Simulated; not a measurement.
# OFe, a composed functional: a self-consistent calculation at fixed positions

Program: an electronic-structure code (development build), plane waves with its own PAW datasets. The cell is a known structure type with other elements put in, at an estimated volume. It was generated, and needn't be a real material.

## Input

Lengths are in Å, energies in eV and positions fractional. Keys for the starting density, mixing and convergence are left out.

```yaml
crystal:
  lattice:
    - [0.0, 2.689127, 2.689127]
    - [2.689127, 0.0, 2.689127]
    - [2.689127, 2.689127, 0.0]
  atoms:
    - { symbol: O, position: [0.5, 0.5, 0.5] }
    - { symbol: Fe, position: [0.0, 0.0, 0.0], spin: 4.0 }
kpoints:
  mp_grid: { grid: [6, 6, 6], shift: [0, 0, 0] }
magnetization:
  spin_polarized: true
scf:
  occupations: { method: fermi_dirac }
hamiltonian:
  pseudopotentials: { kind: paw }
  xc:
    exchange: pbe
    correlation: pbe
    exx: { coeff: 0.436, omega: 0.124 }
basis:
  ecutwfc: 420
```

## Result

- Free energy: -5043.7152 eV per cell, -2521.8576 eV per atom (its zero depends on the PAW datasets)
- Energy extrapolated to zero smearing: -5043.7152 eV per cell
- Valence electrons: 22
- k-points at the start of the run: 16
- Spin: collinear
- Total spin moment of the cell: about 4.0 μB

Electrons near each atom are the smooth valence density's integral over a sphere (radii in Å: O 0.95, Fe 1.40). The spheres may overlap, only waves up to 11 Å⁻¹ are summed, and the values aren't ionic charges. The spin moments are the program's own, from other spheres that don't overlap.

| Atom | Electrons | Spin moment, μB |
|---|---|---|
| O 1 | 5.47 | 0.07 |
| Fe 2 | 14.31 | 3.83 |

Long-wave Fourier components of the smooth valence density, as its integral over the cell times exp(-iG·r), in electrons:

| h k l | d, Å | Re | Im |
|---|---|---|---|
| 0 0 1 | 3.105 | 6.69 | 0.00 |
| 0 1 0 | 3.105 | 6.79 | 0.00 |
| 1 0 0 | 3.105 | 6.79 | 0.00 |
| 1 1 1 | 3.105 | 6.69 | 0.00 |
| 0 1 1 | 2.689 | 14.8 | 0.00 |
| 1 0 1 | 2.689 | 14.8 | 0.00 |
| 1 1 0 | 2.689 | 14.6 | 0.00 |
| 0 1 -1 | 1.901 | 10.8 | 0.00 |
| 1 0 -1 | 1.901 | 10.8 | 0.00 |
| 1 1 2 | 1.901 | 10.7 | 0.00 |
| 1 2 1 | 1.901 | 10.8 | 0.00 |
| 1 -1 0 | 1.901 | 11.0 | 0.00 |
| 2 1 1 | 1.901 | 10.8 | 0.00 |
| 0 1 2 | 1.622 | 4.77 | 0.00 |

This state isn't known to be the ground state.
